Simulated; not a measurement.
# S2Rb3K, r2SCAN: a self-consistent calculation at fixed positions

Program: an electronic-structure code (development build), plane waves with its own PAW datasets. The cell is a crystal's, with a point defect. It was generated, and needn't be a real material.

## Input

Lengths are in Å, energies in eV and positions fractional. Keys for the starting density, mixing and convergence are left out.

```yaml
crystal:
  lattice:
    - [6.023463, 0.001521, -0.059168]
    - [-3.010414, 5.118075, 0.036742]
    - [-0.080006, 0.011176, 7.975057]
  atoms:
    - { symbol: S, position: [0.311293, 0.60499, 0.23697] }
    - { symbol: S, position: [0.675839, 0.302222, 0.754884] }
    - { symbol: Rb, position: [0.956807, 0.997185, 0.993021] }
    - { symbol: Rb, position: [0.986734, 0.00254, 0.509909] }
    - { symbol: Rb, position: [0.688703, 0.328125, 0.240805] }
    - { symbol: K, position: [0.360477, 0.70127, 0.773412] }
kpoints:
  mp_grid: { grid: [4, 4, 3], shift: [0.5, 0.5, 0.5] }
magnetization:
  spin_polarized: false
scf:
  occupations: { method: fermi_dirac }
  lower_state_search: "off"
hamiltonian:
  pseudopotentials: { kind: paw }
  xc: r2scan
total_charge: -2
basis:
  ecutwfc: 500
```

## Result

- Free energy: -13182.9913 eV per cell, -2197.1652 eV per atom (its zero depends on the PAW datasets)
- Energy extrapolated to zero smearing: -13182.9466 eV per cell
- Valence electrons: 50
- k-points at the start of the run: 24
- Spin: not polarised

Electrons near each atom are the smooth valence density's integral over a sphere (radii in Å: S 1.32, Rb 1.40, K 1.40). The spheres may overlap, only waves up to 11 Å⁻¹ are summed, and the values aren't ionic charges.

| Atom | Electrons |
|---|---|
| S 1 | 5.23 |
| S 2 | 5.23 |
| Rb 3 | 7.51 |
| Rb 4 | 7.51 |
| Rb 5 | 7.51 |
| K 6 | 7.87 |

Long-wave Fourier components of the smooth valence density, as its integral over the cell times exp(-iG·r), in electrons:

| h k l | d, Å | Re | Im |
|---|---|---|---|
| 0 0 1 | 7.974 | 2.25 | 0.97 |
| 1 0 0 | 5.192 | 1.99 | 2.78 |
| 1 -1 0 | 5.190 | 0.23 | 4.33 |
| 0 1 0 | 5.119 | 2.56 | -0.68 |
| 1 -1 -1 | 4.387 | 1.64 | 2.66 |
| 1 0 -1 | 4.383 | -3.52 | 2.05 |
| 1 0 1 | 4.320 | 1.26 | -1.13 |
| 1 -1 1 | 4.313 | -3.80 | 0.71 |
| 0 1 1 | 4.313 | -5.24 | 4.34 |
| 0 1 -1 | 4.302 | 3.69 | -2.59 |
| 0 0 2 | 3.987 | -8.64 | 0.55 |
| 1 -1 -2 | 3.190 | 18.2 | 0.70 |
| 1 0 -2 | 3.187 | 14.9 | 2.26 |
| 0 1 2 | 3.150 | 13.9 | 0.02 |

This state isn't known to be the ground state.
